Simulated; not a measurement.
# SnMnNi2, PBE: a self-consistent calculation at fixed positions

Program: an electronic-structure code (development build), plane waves with its own PAW datasets. The cell is strained, with displaced atoms. It was generated, and needn't be a real material.

## Input

Lengths are in Å, energies in eV and positions fractional. Keys for the starting density, mixing and convergence are left out.

```yaml
crystal:
  lattice:
    - [0.003292, 2.953782, 2.95296]
    - [2.954164, 5.7e-05, 2.956196]
    - [2.952342, 2.955195, 0.001879]
  atoms:
    - { symbol: Sn, position: [0.418768, 0.614387, 0.540017] }
    - { symbol: Mn, position: [0.887461, 0.062604, 0.984716] }
    - { symbol: Ni, position: [0.22318, 0.320833, 0.332761] }
    - { symbol: Ni, position: [0.654919, 0.828197, 0.810422] }
kpoints:
  mp_grid: { grid: [5, 5, 5], shift: [0.0, 0.0, 0.0] }
magnetization:
  spin_polarized: false
scf:
  occupations: { method: fermi_dirac, width: 0.062 }
  lower_state_search: "off"
hamiltonian:
  pseudopotentials: { kind: paw }
  xc: pbe
basis:
  ecutwfc: 420
```

## Result

- Free energy: -21601.0539 eV per cell, -5400.2635 eV per atom (its zero depends on the PAW datasets)
- Energy extrapolated to zero smearing: -21601.0054 eV per cell
- Valence electrons: 65
- k-points at the start of the run: 63
- Spin: not polarised

Electrons near each atom are the smooth valence density's integral over a sphere (radii in Å: Sn 1.40, Mn 1.40, Ni 1.38). The spheres may overlap, only waves up to 11 Å⁻¹ are summed, and the values aren't ionic charges.

| Atom | Electrons |
|---|---|
| Sn 1 | 12.79 |
| Mn 2 | 14.90 |
| Ni 3 | 18.12 |
| Ni 4 | 18.10 |

Long-wave Fourier components of the smooth valence density, as its integral over the cell times exp(-iG·r), in electrons:

| h k l | d, Å | Re | Im |
|---|---|---|---|
| 1 1 1 | 3.412 | 8.60 | 4.70 |
| 0 1 0 | 3.412 | 4.17 | 1.36 |
| 0 0 1 | 3.409 | 0.59 | 4.23 |
| 1 0 0 | 3.407 | -5.07 | 0.59 |
| 1 0 1 | 2.954 | -11.0 | 11.3 |
| 1 1 0 | 2.954 | -8.79 | 3.82 |
| 0 1 1 | 2.952 | -1.98 | 11.9 |
| 1 2 1 | 2.090 | 21.2 | -22.7 |
| 0 1 -1 | 2.089 | 33.4 | -6.53 |
| 1 1 2 | 2.089 | 22.2 | -16.9 |
| 2 1 1 | 2.088 | 27.9 | 4.35 |
| 1 -1 0 | 2.088 | 19.3 | 28.0 |
| 1 0 -1 | 2.086 | 24.8 | 24.1 |
| 1 2 0 | 1.782 | 6.59 | 1.36 |

This state isn't known to be the ground state.
